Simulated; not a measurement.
# Ba2Zn2S2O2, Hartree-Fock: a self-consistent calculation at fixed positions

Program: an electronic-structure code (development build), plane waves with its own PAW datasets. The cell is strained, with displaced atoms. It was generated, and needn't be a real material.

## Input

Lengths are in Å, energies in eV and positions fractional. Keys for the starting density, mixing and convergence are left out.

```yaml
crystal:
  lattice:
    - [3.97906, 0.016304, -0.006707]
    - [1.963081, -6.456109, 0.001299]
    - [0.010355, 0.004428, -6.206502]
  atoms:
    - { symbol: Ba, position: [0.385682, 0.23823, 0.757685] }
    - { symbol: Ba, position: [0.605389, 0.788223, 0.23501] }
    - { symbol: Zn, position: [0.085618, 0.782756, 0.752946] }
    - { symbol: Zn, position: [0.899753, 0.189475, 0.237491] }
    - { symbol: S, position: [0.706717, 0.596102, 0.745163] }
    - { symbol: S, position: [0.295648, 0.383449, 0.22299] }
    - { symbol: O, position: [0.057409, 0.001945, 0.008382] }
    - { symbol: O, position: [0.975442, 0.982251, 0.499594] }
kpoints:
  mp_grid: { grid: [3, 2, 2], shift: [0, 0, 0] }
magnetization:
  spin_polarized: false
scf:
  occupations: { method: fermi_dirac }
hamiltonian:
  pseudopotentials: { kind: paw }
  xc: hf
basis:
  ecutwfc: 420
```

## Result

The hybrid ran on the mesh above. Its free energy and density were then corrected to a 5×3×3 mesh, by adding the change that a PBE run showed between the two meshes.

- Free energy: -21230.8775 eV per cell, -2653.8597 eV per atom (its zero depends on the PAW datasets)
- Valence electrons: 68
- k-points at the start of the run: 8
- Spin: not polarised

Electrons near each atom are the smooth valence density's integral over a sphere (radii in Å: Ba 1.40, Zn 1.40, S 1.32, O 0.95). The spheres may overlap, only waves up to 11 Å⁻¹ are summed, and the values aren't ionic charges.

| Atom | Electrons |
|---|---|
| Ba 1 | 7.31 |
| Ba 2 | 7.32 |
| Zn 3 | 11.36 |
| Zn 4 | 11.58 |
| S 5 | 5.56 |
| S 6 | 5.52 |
| O 7 | 5.80 |
| O 8 | 5.75 |

Long-wave Fourier components of the smooth valence density, as the integral over the cell of the density times exp(-iG·r), in electrons:

| h k l | d, Å | Re | Im |
|---|---|---|---|
| 0 1 0 | 6.464 | 12.1 | 0.39 |
| 0 0 1 | 6.207 | 2.76 | -0.24 |
| 0 1 -1 | 4.480 | 12.8 | 1.71 |
| 0 1 1 | 4.474 | -12.8 | -4.84 |
| 1 0 0 | 3.812 | 16.2 | -0.53 |
| 1 1 0 | 3.794 | 14.1 | 1.60 |
| 1 0 1 | 3.253 | 8.42 | -2.30 |
| 1 0 -1 | 3.243 | -8.66 | -3.06 |
| 1 1 1 | 3.241 | -10.7 | -4.04 |
| 1 1 -1 | 3.233 | 10.5 | -1.73 |
| 0 2 0 | 3.232 | -10.5 | -0.17 |
| 0 0 2 | 3.103 | -20.1 | -2.96 |
| 1 -1 0 | 2.935 | 11.8 | -1.15 |
| 1 2 0 | 2.912 | 10.2 | -1.39 |

This state isn't known to be the ground state.
